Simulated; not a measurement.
# Ce2C4, PBE: a self-consistent calculation at fixed positions

Program: an electronic-structure code (development build), plane waves with its own PAW datasets. The cell is strained, with displaced atoms. It was generated, and needn't be a real material.

## Input

Lengths are in Å, energies in eV and positions fractional. Keys for the starting density, mixing and convergence are left out.

```yaml
crystal:
  lattice:
    - [-1.94526, 1.941516, 3.249159]
    - [3.892495, 0.001408, 0.000339]
    - [1.948077, 5.833083, -3.25258]
  atoms:
    - { symbol: Ce, position: [0.999931, 0.991771, 0.004028] }
    - { symbol: Ce, position: [0.492246, 0.998524, 0.495539] }
    - { symbol: C, position: [0.105241, 0.3942, 0.297367] }
    - { symbol: C, position: [0.597684, 0.403018, 0.803433] }
    - { symbol: C, position: [0.385616, 0.598091, 0.200946] }
    - { symbol: C, position: [0.893254, 0.594504, 0.704333] }
kpoints:
  mp_grid: { grid: [5, 5, 3], shift: [0.5, 0.5, 0.0] }
magnetization:
  spin_polarized: false
scf:
  occupations: { method: fermi_dirac }
  lower_state_search: "off"
hamiltonian:
  pseudopotentials: { kind: paw }
  xc: pbe
basis:
  ecutwfc: 420
```

## Result

- Free energy: -14155.6139 eV per cell, -2359.2690 eV per atom (its zero depends on the PAW datasets)
- Energy extrapolated to zero smearing: -14155.4251 eV per cell
- Valence electrons: 40
- k-points at the start of the run: 38
- Spin: not polarised

Electrons near each atom are the smooth valence density's integral over a sphere (radii in Å: Ce 1.40, C 1.06). The spheres may overlap, only waves up to 11 Å⁻¹ are summed, and the values aren't ionic charges.

| Atom | Electrons |
|---|---|
| Ce 1 | 9.27 |
| Ce 2 | 9.26 |
| C 3 | 4.37 |
| C 4 | 4.21 |
| C 5 | 4.37 |
| C 6 | 4.21 |

Long-wave Fourier components of the smooth valence density, as its integral over the cell times exp(-iG·r), in electrons:

| h k l | d, Å | Re | Im |
|---|---|---|---|
| 0 0 1 | 6.675 | 0.21 | -0.54 |
| 1 0 0 | 3.784 | 0.02 | -0.54 |
| 0 1 1 | 3.363 | -0.23 | -0.13 |
| 1 -1 0 | 3.361 | 0.08 | -0.34 |
| 0 1 0 | 3.340 | 2.24 | 0.20 |
| 1 -1 -1 | 3.339 | 2.06 | -0.27 |
| 0 0 2 | 3.337 | 2.18 | 0.19 |
| 1 0 1 | 3.335 | 2.07 | 0.11 |
| 1 0 -1 | 3.250 | 13.4 | 0.35 |
| 0 1 2 | 2.752 | 16.6 | 0.23 |
| 1 -1 1 | 2.750 | 16.5 | -0.01 |
| 1 -1 -2 | 2.715 | -0.18 | -0.33 |
| 0 1 -1 | 2.714 | -0.05 | 0.46 |
| 1 0 2 | 2.541 | -0.21 | -0.45 |

This state isn't known to be the ground state.
